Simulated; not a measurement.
# Tl2Br6Cd2, r2SCAN: a self-consistent calculation at fixed positions

Program: an electronic-structure code (development build), plane waves with its own PAW datasets. The cell is a known structure type with other elements put in, then strained and with its atoms displaced. It was generated, and needn't be a real material.

## Input

Lengths are in Å, energies in eV and positions fractional. Keys for the starting density, mixing and convergence are left out.

```yaml
crystal:
  lattice:
    - [7.746439, -0.008461, -0.010805]
    - [-3.880547, 6.745717, -0.020859]
    - [-0.009245, -0.025946, 6.61527]
  atoms:
    - { symbol: Tl, position: [0.663334, 0.352413, 0.267964], spin: 0.1 }
    - { symbol: Tl, position: [0.370509, 0.703641, 0.759912], spin: 0.1 }
    - { symbol: Br, position: [0.164189, 0.864922, 0.226124], spin: 0.1 }
    - { symbol: Br, position: [0.325508, 0.150067, 0.736472], spin: 0.1 }
    - { symbol: Br, position: [0.16552, 0.352367, 0.270909], spin: 0.1 }
    - { symbol: Br, position: [0.820356, 0.171038, 0.761425], spin: 0.1 }
    - { symbol: Br, position: [0.611827, 0.839985, 0.253854], spin: 0.1 }
    - { symbol: Br, position: [0.846958, 0.688455, 0.755382], spin: 0.1 }
    - { symbol: Cd, position: [0.985109, 0.971178, 0.004], spin: 0.1 }
    - { symbol: Cd, position: [0.022111, 0.991953, 0.534871], spin: 0.1 }
kpoints:
  mp_grid: { grid: [3, 3, 3], shift: [0.0, 0.5, 0.0] }
magnetization:
  spin_polarized: true
scf:
  occupations: { method: fermi_dirac, width: 0.0368 }
hamiltonian:
  pseudopotentials: { kind: paw }
  xc: r2scan
basis:
  ecutwfc: 500
total_charge: 1.0
```

## Result

- Free energy: -56222.0617 eV per cell, -5622.2062 eV per atom (its zero depends on the PAW datasets)
- Energy extrapolated to zero smearing: -56222.0492 eV per cell
- Valence electrons: 107
- k-points at the start of the run: 14
- Spin: collinear
- Total spin moment of the cell: about 1.0 μB

Electrons near each atom are the smooth valence density's integral over a sphere (radii in Å: Tl 1.40, Br 1.40, Cd 1.40). The spheres may overlap, only waves up to 11 Å⁻¹ are summed, and the values aren't ionic charges. The spin moments are the program's own, from other spheres that don't overlap.

| Atom | Electrons | Spin moment, μB |
|---|---|---|
| Tl 1 | 11.03 | 0.00 |
| Tl 2 | 11.04 | 0.00 |
| Br 3 | 6.13 | 0.04 |
| Br 4 | 6.13 | 0.04 |
| Br 5 | 5.91 | 0.29 |
| Br 6 | 5.96 | 0.15 |
| Br 7 | 5.91 | 0.28 |
| Br 8 | 6.16 | 0.02 |
| Cd 9 | 18.66 | 0.01 |
| Cd 10 | 18.68 | 0.01 |

Long-wave Fourier components of the smooth valence density, as its integral over the cell times exp(-iG·r), in electrons:

| h k l | d, Å | Re | Im |
|---|---|---|---|
| 0 1 0 | 6.741 | 33.7 | 6.07 |
| 1 -1 0 | 6.723 | 29.8 | -5.40 |
| 1 0 0 | 6.710 | 27.3 | -0.86 |
| 0 0 1 | 6.615 | -0.04 | 3.69 |
| 0 1 -1 | 4.740 | 10.6 | -1.88 |
| 1 0 -1 | 4.726 | -5.18 | 0.13 |
| 1 -1 1 | 4.719 | -7.43 | 5.06 |
| 1 -1 -1 | 4.712 | 7.23 | -0.59 |
| 0 1 1 | 4.703 | -8.04 | 11.4 |
| 1 0 1 | 4.696 | 7.61 | 6.07 |
| 1 -2 0 | 3.891 | 38.3 | -6.63 |
| 1 1 0 | 3.884 | 38.2 | -2.88 |
| 2 -1 0 | 3.873 | 39.5 | -9.63 |
| 0 2 0 | 3.371 | 10.9 | 11.1 |

This state isn't known to be the ground state.
